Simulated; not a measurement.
# EuF2, PBE +U: a self-consistent calculation at fixed positions

Program: an electronic-structure code (development build), plane waves with its own PAW datasets. The cell is a known structure type with other elements put in, at an estimated volume. It was generated, and needn't be a real material.

## Input

Lengths are in Å, energies in eV and positions fractional. Keys for the starting density, mixing and convergence are left out.

```yaml
crystal:
  lattice:
    - [0.0, 3.02269328, 3.02269328]
    - [3.02269328, 0.0, 3.02269328]
    - [3.02269328, 3.02269328, 0.0]
  atoms:
    - { symbol: Eu, position: [0.0, 0.0, 0.0], spin: 7.0 }
    - { symbol: F, position: [0.25, 0.25, 0.25] }
    - { symbol: F, position: [0.75, 0.75, 0.75] }
kpoints:
  mp_grid: { grid: [5, 5, 5], shift: [0.0, 0.0, 0.0] }
magnetization:
  spin_polarized: true
scf:
  occupations: { method: gaussian, width: 0.0339 }
hamiltonian:
  pseudopotentials: { kind: paw }
  xc: pbe
  hubbard:
    projectors: all-electron-ortho-atomic
    sites: [{ species: Eu, l: f, u_eff: 2.81 }]
basis:
  ecutwfc: 420
```

## Result

- Free energy: -10388.8260 eV per cell, -3462.9420 eV per atom (its zero depends on the PAW datasets)
- Energy extrapolated to zero smearing: -10388.8260 eV per cell
- Valence electrons: 31
- k-points at the start of the run: 10
- Spin: collinear
- Total spin moment of the cell: about 7.0 μB

Electrons near each atom are the smooth valence density's integral over a sphere (radii in Å: Eu 1.40, F 0.96). The spheres may overlap, only waves up to 11 Å⁻¹ are summed, and the values aren't ionic charges. The spin moments are the program's own, from other spheres that don't overlap.

| Atom | Electrons | Spin moment, μB |
|---|---|---|
| Eu 1 | 14.79 | 6.81 |
| F 2 | 6.69 | 0.00 |
| F 3 | 6.69 | 0.00 |

Eigenvalues of the Hubbard occupation matrices (spin up; spin down):

- Eu 1 4f: 1.00 1.00 1.00 1.00 1.00 1.00 1.00; 0.00 0.00 0.00 0.00 0.00 0.00 0.01

Long-wave Fourier components of the smooth valence density, as its integral over the cell times exp(-iG·r), in electrons:

| h k l | d, Å | Re | Im |
|---|---|---|---|
| 0 1 0 | 3.490 | 11.1 | 0.00 |
| 1 0 0 | 3.490 | 11.1 | 0.00 |
| 0 0 1 | 3.490 | 11.1 | 0.00 |
| 1 1 1 | 3.490 | 11.1 | 0.00 |
| 0 1 1 | 3.023 | -1.24 | 0.00 |
| 1 0 1 | 3.023 | -1.24 | 0.00 |
| 1 1 0 | 3.023 | -1.24 | 0.00 |
| 1 -1 0 | 2.137 | 15.3 | 0.00 |
| 0 1 -1 | 2.137 | 15.3 | 0.00 |
| 1 0 -1 | 2.137 | 15.3 | 0.00 |
| 1 2 1 | 2.137 | 15.3 | 0.00 |
| 2 1 1 | 2.137 | 15.3 | 0.00 |
| 1 1 2 | 2.137 | 15.3 | 0.00 |
| 0 2 1 | 1.823 | 5.20 | 0.00 |

This state isn't known to be the ground state.
